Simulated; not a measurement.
# Ag4S6Ge2, PBE: a self-consistent calculation at fixed positions

Program: an electronic-structure code (development build), plane waves with its own PAW datasets. The cell is a slab in vacuum. It was generated, and needn't be a real material.

## Input

Lengths are in Å, energies in eV and positions fractional. Keys for the starting density, mixing and convergence are left out.

```yaml
crystal:
  lattice:
    - [6.980283, 0.0, 0.0]
    - [3.470967, 6.314535, 0.0]
    - [0.0, 0.0, 17.689403]
  atoms:
    - { symbol: Ag, position: [0.026753, 0.293143, 0.323548] }
    - { symbol: Ag, position: [0.028633, 0.677846, 0.139529] }
    - { symbol: Ag, position: [0.729088, 0.985191, 0.326862] }
    - { symbol: Ag, position: [0.316097, 0.99926, 0.141861] }
    - { symbol: S, position: [0.341256, 0.666922, 0.199216] }
    - { symbol: S, position: [0.686098, 0.313926, 0.014665] }
    - { symbol: S, position: [0.952555, 0.33491, 0.169594] }
    - { symbol: S, position: [0.074352, 0.654631, 0.35006] }
    - { symbol: S, position: [0.692218, 0.03918, 0.170244] }
    - { symbol: S, position: [0.374026, 0.925401, 0.357272] }
    - { symbol: Ge, position: [0.440302, 0.570518, 0.334703] }
    - { symbol: Ge, position: [0.603687, 0.401869, 0.147292] }
kpoints:
  mp_grid: { grid: [3, 3, 1], shift: [0.0, 0.0, 0.0] }
magnetization:
  spin_polarized: false
scf:
  occupations: { method: fermi_dirac }
  lower_state_search: "off"
hamiltonian:
  pseudopotentials: { kind: paw }
  xc: pbe
basis:
  ecutwfc: 420
```

## Result

- Free energy: -44361.5993 eV per cell, -3696.7999 eV per atom (its zero depends on the PAW datasets)
- Energy extrapolated to zero smearing: -44361.4232 eV per cell
- Valence electrons: 140
- k-points at the start of the run: 5
- Spin: not polarised

Electrons near each atom are the smooth valence density's integral over a sphere (radii in Å: Ag 1.40, S 1.32, Ge 1.40). The spheres may overlap, only waves up to 11 Å⁻¹ are summed, and the values aren't ionic charges.

| Atom | Electrons |
|---|---|
| Ag 1 | 17.80 |
| Ag 2 | 17.93 |
| Ag 3 | 17.85 |
| Ag 4 | 17.89 |
| S 5 | 5.51 |
| S 6 | 4.97 |
| S 7 | 5.24 |
| S 8 | 5.21 |
| S 9 | 5.16 |
| S 10 | 5.14 |
| Ge 11 | 12.72 |
| Ge 12 | 13.14 |

Long-wave Fourier components of the smooth valence density, as the integral over the cell of the density times exp(-iG·r), in electrons:

| h k l | d, Å | Re | Im |
|---|---|---|---|
| 0 0 1 | 17.689 | 14.2 | -111 |
| 0 0 2 | 8.845 | -45.8 | -10.1 |
| 0 1 0 | 6.314 | 0.15 | -0.70 |
| 1 0 0 | 6.117 | 2.31 | -0.87 |
| 1 1 0 | 6.101 | 8.31 | 0.71 |
| 0 1 1 | 5.947 | -1.76 | -1.79 |
| 0 1 -1 | 5.947 | -4.31 | 0.98 |
| 0 0 3 | 5.896 | 4.43 | -16.8 |
| 1 0 1 | 5.781 | -4.49 | -5.12 |
| 1 0 -1 | 5.781 | 0.77 | 1.75 |
| 1 1 1 | 5.768 | 6.23 | -3.72 |
| 1 1 -1 | 5.768 | 5.42 | 3.77 |
| 0 1 2 | 5.139 | 4.18 | 1.40 |
| 0 1 -2 | 5.139 | -8.22 | -3.13 |

This state isn't known to be the ground state.
